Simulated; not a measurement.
# S2Mg4, PBE: a self-consistent calculation at fixed positions

Program: an electronic-structure code (development build), plane waves with its own PAW datasets. The cell is a known structure type with other elements put in, at an estimated volume. It was generated, and needn't be a real material.

## Input

Lengths are in Å, energies in eV and positions fractional. Keys for the starting density, mixing and convergence are left out.

```yaml
crystal:
  lattice:
    - [0.0, 4.072419, 4.072419]
    - [4.072419, 0.0, 4.072419]
    - [4.072419, 4.072419, 0.0]
  atoms:
    - { symbol: S, position: [0.0, 0.0, 0.0] }
    - { symbol: S, position: [0.25, 0.25, 0.25] }
    - { symbol: Mg, position: [0.625, 0.625, 0.625] }
    - { symbol: Mg, position: [0.125, 0.625, 0.625] }
    - { symbol: Mg, position: [0.625, 0.625, 0.125] }
    - { symbol: Mg, position: [0.625, 0.125, 0.625] }
kpoints:
  mp_grid: { grid: [4, 4, 4], shift: [0.0, 0.0, 0.0] }
magnetization:
  spin_polarized: false
scf:
  occupations: { method: fermi_dirac }
  lower_state_search: "off"
hamiltonian:
  pseudopotentials: { kind: paw }
  xc: pbe
basis:
  ecutwfc: 420
```

## Result

- Free energy: -9499.4578 eV per cell, -1583.2430 eV per atom (its zero depends on the PAW datasets)
- Energy extrapolated to zero smearing: -9499.4547 eV per cell
- Valence electrons: 52
- k-points at the start of the run: 8
- Spin: not polarised

Electrons near each atom are the smooth valence density's integral over a sphere (radii in Å: S 1.32, Mg 1.40). The spheres may overlap, only waves up to 11 Å⁻¹ are summed, and the values aren't ionic charges.

| Atom | Electrons |
|---|---|
| S 1 | 5.05 |
| S 2 | 5.05 |
| Mg 3 | 8.81 |
| Mg 4 | 8.81 |
| Mg 5 | 8.81 |
| Mg 6 | 8.81 |

Long-wave Fourier components of the smooth valence density, as its integral over the cell times exp(-iG·r), in electrons:

| h k l | d, Å | Re | Im |
|---|---|---|---|
| 0 0 1 | 4.702 | -7.38 | 7.38 |
| 0 1 0 | 4.702 | -7.38 | 7.38 |
| 1 0 0 | 4.702 | -7.38 | 7.38 |
| 1 1 1 | 4.702 | -7.38 | -7.38 |
| 0 1 -1 | 2.880 | 5.16 | 0.00 |
| 1 0 -1 | 2.880 | 5.16 | 0.00 |
| 1 1 2 | 2.880 | 5.16 | 0.00 |
| 1 2 1 | 2.880 | 5.16 | 0.00 |
| 1 -1 0 | 2.880 | 5.16 | 0.00 |
| 2 1 1 | 2.880 | 5.16 | 0.00 |
| 0 1 2 | 2.456 | 10.6 | 10.6 |
| 0 2 1 | 2.456 | 10.6 | 10.6 |
| 1 0 2 | 2.456 | 10.6 | 10.6 |
| 1 1 -1 | 2.456 | 10.6 | -10.6 |

This state isn't known to be the ground state.
